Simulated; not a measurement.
# Li3Mg3Tl3, PBE: a self-consistent calculation at fixed positions

Program: an electronic-structure code (development build), plane waves with its own PAW datasets. The cell is a known structure type with other elements put in, at an estimated volume. It was generated, and needn't be a real material.

## Input

Lengths are in Å, energies in eV and positions fractional. Keys for the starting density, mixing and convergence are left out.

```yaml
crystal:
  lattice:
    - [6.989959, 0.0, 0.0]
    - [-3.49498, 6.053486, 0.0]
    - [0.0, 0.0, 4.275032]
  atoms:
    - { symbol: Li, position: [0.42374, 0.0, 0.0] }
    - { symbol: Li, position: [0.57626, 0.57626, 0.0] }
    - { symbol: Li, position: [0.0, 0.42374, 0.0] }
    - { symbol: Mg, position: [0.7552, 0.0, 0.5] }
    - { symbol: Mg, position: [0.2448, 0.2448, 0.5] }
    - { symbol: Mg, position: [0.0, 0.7552, 0.5] }
    - { symbol: Tl, position: [0.0, 0.0, 0.0] }
    - { symbol: Tl, position: [0.6667, 0.3333, 0.5] }
    - { symbol: Tl, position: [0.3333, 0.6667, 0.5] }
kpoints:
  mp_grid: { grid: [3, 3, 4], shift: [0.0, 0.0, 0.5] }
magnetization:
  spin_polarized: false
scf:
  occupations: { method: gaussian, width: 0.0594 }
  lower_state_search: "off"
hamiltonian:
  pseudopotentials: { kind: paw }
  xc: pbe
basis:
  ecutwfc: 420
```

## Result

- Free energy: -40717.6963 eV per cell, -4524.1885 eV per atom (its zero depends on the PAW datasets)
- Energy extrapolated to zero smearing: -40717.6915 eV per cell
- Valence electrons: 78
- k-points at the start of the run: 8
- Spin: not polarised

Electrons near each atom are the smooth valence density's integral over a sphere (radii in Å: Li 1.40, Mg 1.40, Tl 1.40). The spheres may overlap, only waves up to 11 Å⁻¹ are summed, and the values aren't ionic charges.

| Atom | Electrons |
|---|---|
| Li 1 | 2.60 |
| Li 2 | 2.60 |
| Li 3 | 2.60 |
| Mg 4 | 9.14 |
| Mg 5 | 9.14 |
| Mg 6 | 9.14 |
| Tl 7 | 11.59 |
| Tl 8 | 11.46 |
| Tl 9 | 11.46 |

Long-wave Fourier components of the smooth valence density, as its integral over the cell times exp(-iG·r), in electrons:

| h k l | d, Å | Re | Im |
|---|---|---|---|
| 0 1 0 | 6.053 | 7.57 | 0.00 |
| 1 0 0 | 6.053 | 7.57 | 0.00 |
| 1 -1 0 | 6.053 | 7.55 | 0.00 |
| 0 0 1 | 4.275 | -27.1 | 0.00 |
| 1 1 0 | 3.495 | 14.6 | 11.1 |
| 1 -2 0 | 3.495 | 14.6 | 11.1 |
| 2 -1 0 | 3.495 | 14.6 | -11.1 |
| 0 1 1 | 3.492 | 6.41 | 0.00 |
| 0 1 -1 | 3.492 | 6.41 | 0.00 |
| 1 0 1 | 3.492 | 6.41 | 0.00 |
| 1 0 -1 | 3.492 | 6.41 | 0.00 |
| 1 -1 1 | 3.492 | 6.42 | 0.00 |
| 1 -1 -1 | 3.492 | 6.42 | 0.00 |
| 0 2 0 | 3.027 | -3.07 | 0.00 |

This state isn't known to be the ground state.
